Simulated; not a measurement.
# BiAgCs2Br6, a composed functional: a self-consistent calculation at fixed positions

Program: an electronic-structure code (development build), plane waves with its own PAW datasets. The cell is strained, with displaced atoms. It was generated, and needn't be a real material.

## Input

Lengths are in Å, energies in eV and positions fractional. Keys for the starting density, mixing and convergence are left out.

```yaml
crystal:
  lattice:
    - [-0.02854, 5.644862, 5.660184]
    - [5.635052, -0.014817, 5.646461]
    - [5.62356, 5.619647, -0.003326]
  atoms:
    - { symbol: Bi, position: [0.967038, 0.00425, 0.026216] }
    - { symbol: Ag, position: [0.508887, 0.494643, 0.488041] }
    - { symbol: Cs, position: [0.256517, 0.253652, 0.225915] }
    - { symbol: Cs, position: [0.747083, 0.747454, 0.727834] }
    - { symbol: Br, position: [0.245724, 0.763886, 0.244463] }
    - { symbol: Br, position: [0.269343, 0.742522, 0.7619] }
    - { symbol: Br, position: [0.717747, 0.239006, 0.765331] }
    - { symbol: Br, position: [0.74696, 0.254823, 0.229389] }
    - { symbol: Br, position: [0.249512, 0.24462, 0.739309] }
    - { symbol: Br, position: [0.759732, 0.73809, 0.243834] }
kpoints:
  mp_grid: { grid: [3, 3, 3], shift: [0.0, 0.5, 0.5] }
magnetization:
  spin_polarized: false
scf:
  occupations: { method: fermi_dirac, width: 0.124 }
  lower_state_search: "off"
hamiltonian:
  pseudopotentials: { kind: paw }
  xc: { exchange: r2scan, correlation: pbe }
basis:
  ecutwfc: 500
```

## Result

- Free energy: -48151.3298 eV per cell, -4815.1330 eV per atom (its zero depends on the PAW datasets)
- Energy extrapolated to zero smearing: -48151.3298 eV per cell
- Valence electrons: 94
- k-points at the start of the run: 14
- Spin: not polarised

Electrons near each atom are the smooth valence density's integral over a sphere (radii in Å: Bi 1.40, Ag 1.40, Cs 1.40, Br 1.40). The spheres may overlap, only waves up to 11 Å⁻¹ are summed, and the values aren't ionic charges.

| Atom | Electrons |
|---|---|
| Bi 1 | 12.61 |
| Ag 2 | 17.87 |
| Cs 3 | 6.68 |
| Cs 4 | 6.68 |
| Br 5 | 6.13 |
| Br 6 | 6.12 |
| Br 7 | 6.14 |
| Br 8 | 6.20 |
| Br 9 | 6.11 |
| Br 10 | 6.16 |

Long-wave Fourier components of the smooth valence density, as its integral over the cell times exp(-iG·r), in electrons:

| h k l | d, Å | Re | Im |
|---|---|---|---|
| 1 0 0 | 6.545 | -6.76 | 3.24 |
| 0 1 0 | 6.524 | -4.65 | -0.90 |
| 0 0 1 | 6.507 | -2.86 | -3.11 |
| 1 1 1 | 6.502 | -3.32 | -0.67 |
| 1 1 0 | 5.655 | 26.7 | 2.35 |
| 0 1 1 | 5.644 | 26.9 | -1.88 |
| 1 0 1 | 5.639 | 27.0 | -1.80 |
| 1 -1 0 | 4.003 | 25.1 | -0.37 |
| 1 0 -1 | 4.001 | 24.3 | 2.84 |
| 2 1 1 | 3.997 | 25.1 | 0.64 |
| 0 1 -1 | 3.990 | 25.1 | -0.98 |
| 1 2 1 | 3.989 | 25.1 | 1.82 |
| 1 1 2 | 3.975 | 24.8 | 3.60 |
| 2 1 0 | 3.415 | -7.74 | 4.09 |

This state isn't known to be the ground state.
